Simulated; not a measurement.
# YIr2Si2, a composed functional: a self-consistent calculation at fixed positions

Program: an electronic-structure code (development build), plane waves with its own PAW datasets. The cell is a known structure type with other elements put in, then strained and with its atoms displaced. It was generated, and needn't be a real material.

## Input

Lengths are in Å, energies in eV and positions fractional. Keys for the starting density, mixing and convergence are left out.

```yaml
crystal:
  lattice:
    - [-0.014711, 4.159961, 0.034747]
    - [4.167596, -0.014711, 0.009851]
    - [2.06469, 2.031173, -4.933955]
  atoms:
    - { symbol: "Y", position: [0.040276, 0.002149, 0.993329] }
    - { symbol: Ir, position: [0.746057, 0.221816, 0.530762] }
    - { symbol: Ir, position: [0.25049, 0.704713, 0.536173] }
    - { symbol: Si, position: [0.364752, 0.388673, 0.254374] }
    - { symbol: Si, position: [0.622185, 0.634016, 0.772124] }
kpoints:
  mp_grid: { grid: [5, 5, 4], shift: [0.5, 0.5, 0.0] }
magnetization:
  spin_polarized: false
scf:
  occupations: { method: fermi_dirac }
  lower_state_search: "off"
hamiltonian:
  pseudopotentials: { kind: paw }
  xc: { exchange: { rpw86: 0.25, b88: 0.75 }, correlation: lda }
basis:
  ecutwfc: 420
```

## Result

- Free energy: -29374.6752 eV per cell, -5874.9350 eV per atom (its zero depends on the PAW datasets)
- Energy extrapolated to zero smearing: -29374.6476 eV per cell
- Valence electrons: 53
- k-points at the start of the run: 51
- Spin: not polarised

Electrons near each atom are the smooth valence density's integral over a sphere (radii in Å: Y 1.40, Ir 1.40, Si 1.40). The spheres may overlap, only waves up to 11 Å⁻¹ are summed, and the values aren't ionic charges.

| Atom | Electrons |
|---|---|
| Y 1 | 8.89 |
| Ir 2 | 16.23 |
| Ir 3 | 16.24 |
| Si 4 | 3.84 |
| Si 5 | 4.15 |

Long-wave Fourier components of the smooth valence density, as its integral over the cell times exp(-iG·r), in electrons:

| h k l | d, Å | Re | Im |
|---|---|---|---|
| 0 0 1 | 4.956 | -18.8 | 6.13 |
| 1 0 0 | 3.858 | 3.54 | -1.82 |
| 0 1 0 | 3.848 | 2.72 | -0.20 |
| 0 1 1 | 3.835 | 4.85 | 0.64 |
| 1 0 1 | 3.813 | 4.42 | -1.44 |
| 1 -1 0 | 2.955 | -12.1 | 3.40 |
| 1 1 1 | 2.934 | -12.6 | -2.04 |
| 1 0 -1 | 2.608 | 5.08 | -1.19 |
| 0 1 -1 | 2.595 | 6.31 | 0.27 |
| 0 1 2 | 2.583 | 4.79 | 0.18 |
| 1 0 2 | 2.566 | 4.24 | -0.49 |
| 1 -1 -1 | 2.547 | 20.7 | -1.38 |
| 1 1 0 | 2.541 | 20.1 | 2.87 |
| 1 -1 1 | 2.528 | 19.1 | -7.69 |

This state isn't known to be the ground state.
